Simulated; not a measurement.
# BiLu3N, PBE: a self-consistent calculation at fixed positions

Program: an electronic-structure code (development build), plane waves with its own PAW datasets. The cell is a known structure type with other elements put in, then strained and with its atoms displaced. It was generated, and needn't be a real material.

## Input

Lengths are in Å, energies in eV and positions fractional. Keys for the starting density, mixing and convergence are left out.

```yaml
crystal:
  lattice:
    - [4.834949, 0.026635, 0.000989]
    - [0.026635, 4.8364, 0.010205]
    - [0.000989, 0.010205, 4.816096]
  atoms:
    - { symbol: Bi, position: [0.964606, 0.0538, 0.944226] }
    - { symbol: Lu, position: [0.468335, 0.476707, 0.998224] }
    - { symbol: Lu, position: [0.944611, 0.472324, 0.475918] }
    - { symbol: Lu, position: [0.45888, 0.027688, 0.51284] }
    - { symbol: "N", position: [0.514832, 0.509274, 0.458323] }
kpoints:
  mp_grid: { grid: [4, 4, 4], shift: [0.5, 0.0, 0.0] }
magnetization:
  spin_polarized: false
scf:
  occupations: { method: fermi_dirac }
  lower_state_search: "off"
hamiltonian:
  pseudopotentials: { kind: paw }
  xc: pbe
basis:
  ecutwfc: 420
```

## Result

- Free energy: -56981.0385 eV per cell, -11396.2077 eV per atom (its zero depends on the PAW datasets)
- Energy extrapolated to zero smearing: -56980.9645 eV per cell
- Valence electrons: 95
- k-points at the start of the run: 32
- Spin: not polarised

Electrons near each atom are the smooth valence density's integral over a sphere (radii in Å: Bi 1.40, Lu 1.40, N 1.02). The spheres may overlap, only waves up to 11 Å⁻¹ are summed, and the values aren't ionic charges.

| Atom | Electrons |
|---|---|
| Bi 1 | 12.99 |
| Lu 2 | 23.00 |
| Lu 3 | 23.11 |
| Lu 4 | 22.96 |
| N 5 | 4.88 |

Long-wave Fourier components of the smooth valence density, as its integral over the cell times exp(-iG·r), in electrons:

| h k l | d, Å | Re | Im |
|---|---|---|---|
| 0 1 0 | 4.836 | -14.5 | -14.0 |
| 1 0 0 | 4.835 | -14.4 | 0.58 |
| 0 0 1 | 4.816 | -14.3 | 1.57 |
| 1 1 0 | 3.438 | -4.28 | -6.16 |
| 0 1 1 | 3.420 | -5.78 | 8.57 |
| 1 0 1 | 3.413 | -4.74 | -3.91 |
| 1 0 -1 | 3.411 | -6.30 | -3.42 |
| 0 1 -1 | 3.405 | -7.60 | -7.24 |
| 1 -1 0 | 3.401 | -5.02 | -5.32 |
| 1 1 1 | 2.803 | 48.6 | 17.4 |
| 1 1 -1 | 2.794 | 50.6 | 12.2 |
| 1 -1 -1 | 2.781 | 51.0 | 11.6 |
| 1 -1 1 | 2.774 | 48.5 | 16.8 |
| 0 2 0 | 2.418 | 49.7 | 0.28 |

This state isn't known to be the ground state.
